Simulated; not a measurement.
# SeRb2Cl6, PBE: a self-consistent calculation at fixed positions

Program: an electronic-structure code (development build), plane waves with its own PAW datasets. The cell is a known structure type with other elements put in, then strained and with its atoms displaced. It was generated, and needn't be a real material.

## Input

Lengths are in Å, energies in eV and positions fractional. Keys for the starting density, mixing and convergence are left out.

```yaml
crystal:
  lattice:
    - [-0.019365, 4.968342, 4.941745]
    - [4.684255, -0.011873, 4.934253]
    - [4.742673, 5.019268, -0.070291]
  atoms:
    - { symbol: Se, position: [0.939018, 0.006169, 0.004161] }
    - { symbol: Rb, position: [0.219452, 0.260738, 0.274312] }
    - { symbol: Rb, position: [0.683449, 0.792381, 0.776954] }
    - { symbol: Cl, position: [0.785385, 0.196698, 0.219841] }
    - { symbol: Cl, position: [0.231956, 0.809521, 0.221973] }
    - { symbol: Cl, position: [0.251343, 0.742588, 0.746852] }
    - { symbol: Cl, position: [0.75623, 0.233965, 0.755112] }
    - { symbol: Cl, position: [0.216781, 0.2721, 0.775361] }
    - { symbol: Cl, position: [0.777604, 0.739949, 0.236741] }
kpoints:
  mp_grid: { grid: [3, 3, 3], shift: [0.0, 0.0, 0.5] }
magnetization:
  spin_polarized: false
scf:
  occupations: { method: fermi_dirac }
  lower_state_search: "off"
hamiltonian:
  pseudopotentials: { kind: paw }
  xc: pbe
basis:
  ecutwfc: 420
```

## Result

- Free energy: -18488.0775 eV per cell, -2054.2308 eV per atom (its zero depends on the PAW datasets)
- Energy extrapolated to zero smearing: -18488.0774 eV per cell
- Valence electrons: 76
- k-points at the start of the run: 14
- Spin: not polarised

Electrons near each atom are the smooth valence density's integral over a sphere (radii in Å: Se 1.40, Rb 1.40, Cl 1.28). The spheres may overlap, only waves up to 11 Å⁻¹ are summed, and the values aren't ionic charges.

| Atom | Electrons |
|---|---|
| Se 1 | 15.59 |
| Rb 2 | 7.46 |
| Rb 3 | 7.47 |
| Cl 4 | 6.52 |
| Cl 5 | 6.22 |
| Cl 6 | 6.23 |
| Cl 7 | 6.29 |
| Cl 8 | 6.18 |
| Cl 9 | 6.29 |

Long-wave Fourier components of the smooth valence density, as the integral over the cell of the density times exp(-iG·r), in electrons:

| h k l | d, Å | Re | Im |
|---|---|---|---|
| 0 0 1 | 5.720 | 17.6 | 0.01 |
| 1 0 0 | 5.643 | 15.7 | 4.01 |
| 0 1 0 | 5.627 | 18.3 | -0.56 |
| 1 1 1 | 5.612 | 13.5 | 4.42 |
| 1 0 1 | 4.999 | 11.0 | 1.33 |
| 1 1 0 | 4.972 | 10.5 | 2.67 |
| 0 1 1 | 4.723 | 12.3 | -1.35 |
| 0 1 -1 | 3.548 | 13.6 | 2.19 |
| 2 1 1 | 3.504 | 9.89 | 11.1 |
| 1 0 -1 | 3.452 | 11.6 | 9.97 |
| 1 1 2 | 3.447 | 12.6 | -1.92 |
| 1 -1 0 | 3.420 | 11.4 | 10.5 |
| 1 2 1 | 3.397 | 12.6 | -2.02 |
| 1 0 2 | 3.019 | 9.78 | 3.14 |

This state isn't known to be the ground state.
